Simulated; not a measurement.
# F16Ca4Au4, r2SCAN: a self-consistent calculation at fixed positions

Program: an electronic-structure code (development build), plane waves with its own PAW datasets. The cell is disordered. It was generated, and needn't be a real material.

## Input

Lengths are in Å, energies in eV and positions fractional. Keys for the starting density, mixing and convergence are left out.

```yaml
crystal:
  lattice:
    - [7.314319, -0.243917, -0.764005]
    - [-0.763037, 6.298448, -0.703444]
    - [-1.525977, 1.667809, 8.634758]
  atoms:
    - { symbol: F, position: [0.274045, 0.945601, 0.510149] }
    - { symbol: F, position: [0.011804, 0.523216, 0.671478] }
    - { symbol: F, position: [0.742488, 0.286721, 0.169213] }
    - { symbol: F, position: [0.160903, 0.105962, 0.167414] }
    - { symbol: F, position: [0.442582, 0.314414, 0.647026] }
    - { symbol: F, position: [0.217077, 0.69411, 0.612973] }
    - { symbol: F, position: [0.74157, 0.021958, 0.64453] }
    - { symbol: F, position: [0.879487, 0.279178, 0.567444] }
    - { symbol: F, position: [0.091618, 0.26575, 0.973886] }
    - { symbol: F, position: [0.7532, 0.56836, 0.214456] }
    - { symbol: F, position: [0.356278, 0.944592, 0.142236] }
    - { symbol: F, position: [0.53761, 0.762299, 0.905149] }
    - { symbol: F, position: [0.278449, 0.648751, 0.83062] }
    - { symbol: F, position: [0.253199, 0.425699, 0.704238] }
    - { symbol: F, position: [0.760885, 0.56756, 0.447565] }
    - { symbol: F, position: [0.531654, 0.654589, 0.260666] }
    - { symbol: Ca, position: [0.127175, 0.016152, 0.750971] }
    - { symbol: Ca, position: [0.039862, 0.652105, 0.063367] }
    - { symbol: Ca, position: [0.903961, 0.948648, 0.337324] }
    - { symbol: Ca, position: [0.514881, 0.208526, 0.380785] }
    - { symbol: Au, position: [0.774841, 0.327448, 0.800914] }
    - { symbol: Au, position: [0.535808, 0.689587, 0.571687] }
    - { symbol: Au, position: [0.43495, 0.392389, 0.01609] }
    - { symbol: Au, position: [0.11006, 0.430919, 0.419601] }
kpoints:
  mp_grid: { grid: [3, 3, 2], shift: [0.5, 0.0, 0.0] }
magnetization:
  spin_polarized: false
scf:
  occupations: { method: fermi_dirac }
  lower_state_search: "off"
hamiltonian:
  pseudopotentials: { kind: paw }
  xc: r2scan
basis:
  ecutwfc: 500
```

## Result

- Free energy: -72874.2418 eV per cell, -3036.4267 eV per atom (its zero depends on the PAW datasets)
- Energy extrapolated to zero smearing: -72873.9588 eV per cell
- Valence electrons: 228
- k-points at the start of the run: 10
- Spin: not polarised

Electrons near each atom are the smooth valence density's integral over a sphere (radii in Å: F 0.96, Ca 1.40, Au 1.40). The spheres may overlap, only waves up to 11 Å⁻¹ are summed, and the values aren't ionic charges.

| Atom | Electrons |
|---|---|
| F 1 | 6.65 |
| F 2 | 6.58 |
| F 3 | 6.64 |
| F 4 | 6.62 |
| F 5 | 6.61 |
| F 6 | 6.63 |
| F 7 | 6.65 |
| F 8 | 6.66 |
| F 9 | 6.63 |
| F 10 | 6.61 |
| F 11 | 6.59 |
| F 12 | 6.55 |
| F 13 | 6.61 |
| F 14 | 6.61 |
| F 15 | 6.62 |
| F 16 | 6.56 |
| Ca 17 | 8.13 |
| Ca 18 | 8.13 |
| Ca 19 | 8.15 |
| Ca 20 | 8.15 |
| Au 21 | 17.49 |
| Au 22 | 17.46 |
| Au 23 | 17.46 |
| Au 24 | 17.56 |

Long-wave Fourier components of the smooth valence density, as its integral over the cell times exp(-iG·r), in electrons:

| h k l | d, Å | Re | Im |
|---|---|---|---|
| 0 0 1 | 8.561 | -21.6 | 14.9 |
| 1 0 0 | 7.022 | -8.21 | -9.14 |
| 1 0 -1 | 6.318 | -11.0 | -5.98 |
| 0 1 0 | 6.308 | -45.0 | -15.5 |
| 0 1 1 | 5.237 | 4.44 | -22.0 |
| 1 -1 0 | 4.995 | -4.47 | 11.3 |
| 0 1 -1 | 4.933 | -2.04 | -3.74 |
| 1 -1 -1 | 4.849 | 30.7 | 0.29 |
| 1 0 1 | 4.834 | -1.79 | -6.94 |
| 1 1 0 | 4.439 | 13.3 | -20.9 |
| 0 0 2 | 4.280 | 4.43 | -19.0 |
| 1 0 -2 | 4.184 | -3.45 | -29.0 |
| 1 1 -1 | 4.158 | 16.3 | -14.2 |
| 1 -1 1 | 3.925 | -9.99 | -31.8 |

This state isn't known to be the ground state.
